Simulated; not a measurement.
# Ni2Cl4, r2SCAN: a self-consistent calculation at fixed positions

Program: an electronic-structure code (development build), plane waves with its own PAW datasets. The cell is a known structure type with other elements put in, at an estimated volume. It was generated, and needn't be a real material.

## Input

Lengths are in Å, energies in eV and positions fractional. Keys for the starting density, mixing and convergence are left out.

```yaml
crystal:
  lattice:
    - [5.5504371, 0.0, 0.0]
    - [0.0, 5.5504371, 0.0]
    - [0.0, 0.0, 3.64858913]
  atoms:
    - { symbol: Ni, position: [0.0, 0.0, 0.0], spin: 2.0 }
    - { symbol: Ni, position: [0.5, 0.5, 0.5], spin: -2.0 }
    - { symbol: Cl, position: [0.304, 0.304, 0.0] }
    - { symbol: Cl, position: [0.696, 0.696, 0.0] }
    - { symbol: Cl, position: [0.804, 0.196, 0.5] }
    - { symbol: Cl, position: [0.196, 0.804, 0.5] }
kpoints:
  mp_grid: { grid: [3, 3, 5], shift: [0.5, 0.5, 0.5] }
magnetization:
  spin_polarized: true
scf:
  occupations: { method: fermi_dirac }
hamiltonian:
  pseudopotentials: { kind: paw }
  xc: r2scan
basis:
  ecutwfc: 500
```

## Result

- Free energy: -16030.6302 eV per cell, -2671.7717 eV per atom (its zero depends on the PAW datasets)
- Energy extrapolated to zero smearing: -16030.6302 eV per cell
- Valence electrons: 64
- k-points at the start of the run: 12
- Spin: collinear
- Total spin moment of the cell: about 0.0 μB

Electrons near each atom are the smooth valence density's integral over a sphere (radii in Å: Ni 1.38, Cl 1.28). The spheres may overlap, only waves up to 11 Å⁻¹ are summed, and the values aren't ionic charges. The spin moments are the program's own, from other spheres that don't overlap.

| Atom | Electrons | Spin moment, μB |
|---|---|---|
| Ni 1 | 17.32 | 1.56 |
| Ni 2 | 17.32 | -1.56 |
| Cl 3 | 6.30 | -0.05 |
| Cl 4 | 6.30 | -0.05 |
| Cl 5 | 6.30 | 0.05 |
| Cl 6 | 6.30 | 0.05 |

Long-wave Fourier components of the smooth valence density, as its integral over the cell times exp(-iG·r), in electrons:

| h k l | d, Å | Re | Im |
|---|---|---|---|
| 1 1 0 | 3.925 | 31.7 | 0.00 |
| 1 -1 0 | 3.925 | 31.7 | 0.00 |
| 0 1 1 | 3.049 | 22.3 | 0.00 |
| 0 1 -1 | 3.049 | 22.3 | 0.00 |
| 1 0 1 | 3.049 | 22.3 | 0.00 |
| 1 0 -1 | 3.049 | 22.3 | 0.00 |
| 0 2 0 | 2.775 | 16.3 | 0.00 |
| 2 0 0 | 2.775 | 16.3 | 0.00 |
| 1 1 1 | 2.672 | -10.4 | 0.00 |
| 1 1 -1 | 2.672 | -10.4 | 0.00 |
| 1 -1 1 | 2.672 | 10.4 | 0.00 |
| 1 -1 -1 | 2.672 | 10.4 | 0.00 |
| 1 2 0 | 2.482 | 6.01 | 0.00 |
| 1 -2 0 | 2.482 | -6.01 | 0.00 |

This state isn't known to be the ground state.
